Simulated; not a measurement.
# ClLuO4Bi2, a composed functional: a self-consistent calculation at fixed positions

Program: an electronic-structure code (development build), plane waves with its own PAW datasets. The cell is a known structure type with other elements put in, at an estimated volume, with no exact symmetry. It was generated, and needn't be a real material.

## Input

Lengths are in Å, energies in eV and positions fractional. Keys for the starting density, mixing and convergence are left out.

```yaml
crystal:
  lattice:
    - [3.90092314, 0.00722499, 0.00059813]
    - [0.00722499, 3.90658917, -0.00328262]
    - [0.00138518, -0.00760387, 9.03308672]
  atoms:
    - { symbol: Cl, position: [0.005514, 0.037504, 0.511679] }
    - { symbol: Lu, position: [0.018057, 0.970133, 0.002478] }
    - { symbol: O, position: [0.52088, 0.048937, 0.850186] }
    - { symbol: O, position: [0.035259, 0.49399, 0.862531] }
    - { symbol: O, position: [0.554743, 0.937623, 0.164784] }
    - { symbol: O, position: [0.009402, 0.526812, 0.171266] }
    - { symbol: Bi, position: [0.52354, 0.425105, 0.731653] }
    - { symbol: Bi, position: [0.479362, 0.616667, 0.283853] }
kpoints:
  mp_grid: { grid: [5, 5, 2], shift: [0.0, 0.0, 0.0] }
magnetization:
  spin_polarized: false
scf:
  occupations: { method: fermi_dirac }
  lower_state_search: "off"
hamiltonian:
  pseudopotentials: { kind: paw }
  xc:
    exchange: { pbe: { weight: 1.0, kappa: 0.779, mu: 0.1612 } }
    correlation: lda
basis:
  ecutwfc: 420
```

## Result

- Free energy: -42886.3326 eV per cell, -5360.7916 eV per atom (its zero depends on the PAW datasets)
- Energy extrapolated to zero smearing: -42886.3326 eV per cell
- Valence electrons: 86
- k-points at the start of the run: 26
- Spin: not polarised

Electrons near each atom are the smooth valence density's integral over a sphere (radii in Å: Cl 1.28, Lu 1.40, O 0.95, Bi 1.40). The spheres may overlap, only waves up to 11 Å⁻¹ are summed, and the values aren't ionic charges.

| Atom | Electrons |
|---|---|
| Cl 1 | 6.22 |
| Lu 2 | 22.84 |
| O 3 | 5.88 |
| O 4 | 5.72 |
| O 5 | 6.04 |
| O 6 | 5.73 |
| Bi 7 | 13.12 |
| Bi 8 | 13.64 |

Long-wave Fourier components of the smooth valence density, as its integral over the cell times exp(-iG·r), in electrons:

| h k l | d, Å | Re | Im |
|---|---|---|---|
| 0 0 1 | 9.033 | 25.6 | -0.71 |
| 0 0 2 | 4.516 | -2.57 | 1.81 |
| 0 1 0 | 3.907 | 7.02 | 5.74 |
| 1 0 0 | 3.901 | 4.95 | -1.22 |
| 0 1 -1 | 3.588 | 2.46 | 5.02 |
| 0 1 1 | 3.583 | 30.2 | 3.10 |
| 1 0 1 | 3.582 | 16.6 | -2.24 |
| 1 0 -1 | 3.581 | 18.7 | -0.78 |
| 0 0 3 | 3.011 | 3.81 | 2.90 |
| 0 1 -2 | 2.957 | 31.1 | 2.45 |
| 1 0 2 | 2.953 | 37.2 | -5.32 |
| 0 1 2 | 2.952 | 32.6 | -1.93 |
| 1 0 -2 | 2.952 | 32.9 | -0.46 |
| 1 1 0 | 2.765 | 15.4 | 2.00 |

This state isn't known to be the ground state.
